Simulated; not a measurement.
# RbSb, a composed functional: a self-consistent calculation at fixed positions

Program: an electronic-structure code (development build), plane waves with its own PAW datasets. The cell is a known structure type with other elements put in, at an estimated volume. It was generated, and needn't be a real material.

## Input

Lengths are in Å, energies in eV and positions fractional. Keys for the starting density, mixing and convergence are left out.

```yaml
crystal:
  lattice:
    - [0.0, 3.434443, 3.434443]
    - [3.434443, 0.0, 3.434443]
    - [3.434443, 3.434443, 0.0]
  atoms:
    - { symbol: Rb, position: [0.0, 0.0, 0.0] }
    - { symbol: Sb, position: [0.5, 0.5, 0.5] }
kpoints:
  mp_grid: { grid: [3, 3, 3], shift: [0, 0, 0] }
magnetization:
  spin_polarized: false
scf:
  occupations: { method: fermi_dirac }
hamiltonian:
  pseudopotentials: { kind: paw }
  xc: { preset: r2scan0, exx: 0.153 }
basis:
  ecutwfc: 500
```

## Result

The hybrid ran on the mesh above. Its free energy and density were then corrected to a 5×5×5 mesh, by adding the change that an r2SCAN run showed between the two meshes.

- Free energy: -9775.6774 eV per cell, -4887.8387 eV per atom (its zero depends on the PAW datasets)
- Valence electrons: 24
- k-points at the start of the run: 4
- Spin: not polarised

Electrons near each atom are the smooth valence density's integral over a sphere (radii in Å: Rb 1.40, Sb 1.40). The spheres may overlap, only waves up to 11 Å⁻¹ are summed, and the values aren't ionic charges.

| Atom | Electrons |
|---|---|
| Rb 1 | 7.52 |
| Sb 2 | 12.97 |

Long-wave Fourier components of the smooth valence density, as its integral over the cell times exp(-iG·r), in electrons:

| h k l | d, Å | Re | Im |
|---|---|---|---|
| 0 0 1 | 3.966 | -5.23 | 0.00 |
| 0 1 0 | 3.966 | -5.23 | 0.00 |
| 1 0 0 | 3.966 | -5.23 | 0.00 |
| 1 1 1 | 3.966 | -5.23 | 0.00 |
| 0 1 1 | 3.434 | 14.6 | 0.00 |
| 1 0 1 | 3.434 | 14.6 | 0.00 |
| 1 1 0 | 3.434 | 14.6 | 0.00 |
| 1 2 1 | 2.429 | 10.2 | 0.00 |
| 2 1 1 | 2.429 | 10.2 | 0.00 |
| 0 1 -1 | 2.429 | 10.2 | 0.00 |
| 1 0 -1 | 2.429 | 10.2 | 0.00 |
| 1 1 2 | 2.429 | 10.2 | 0.00 |
| 1 -1 0 | 2.429 | 10.2 | 0.00 |
| 0 1 2 | 2.071 | -4.03 | 0.00 |

This state isn't known to be the ground state.
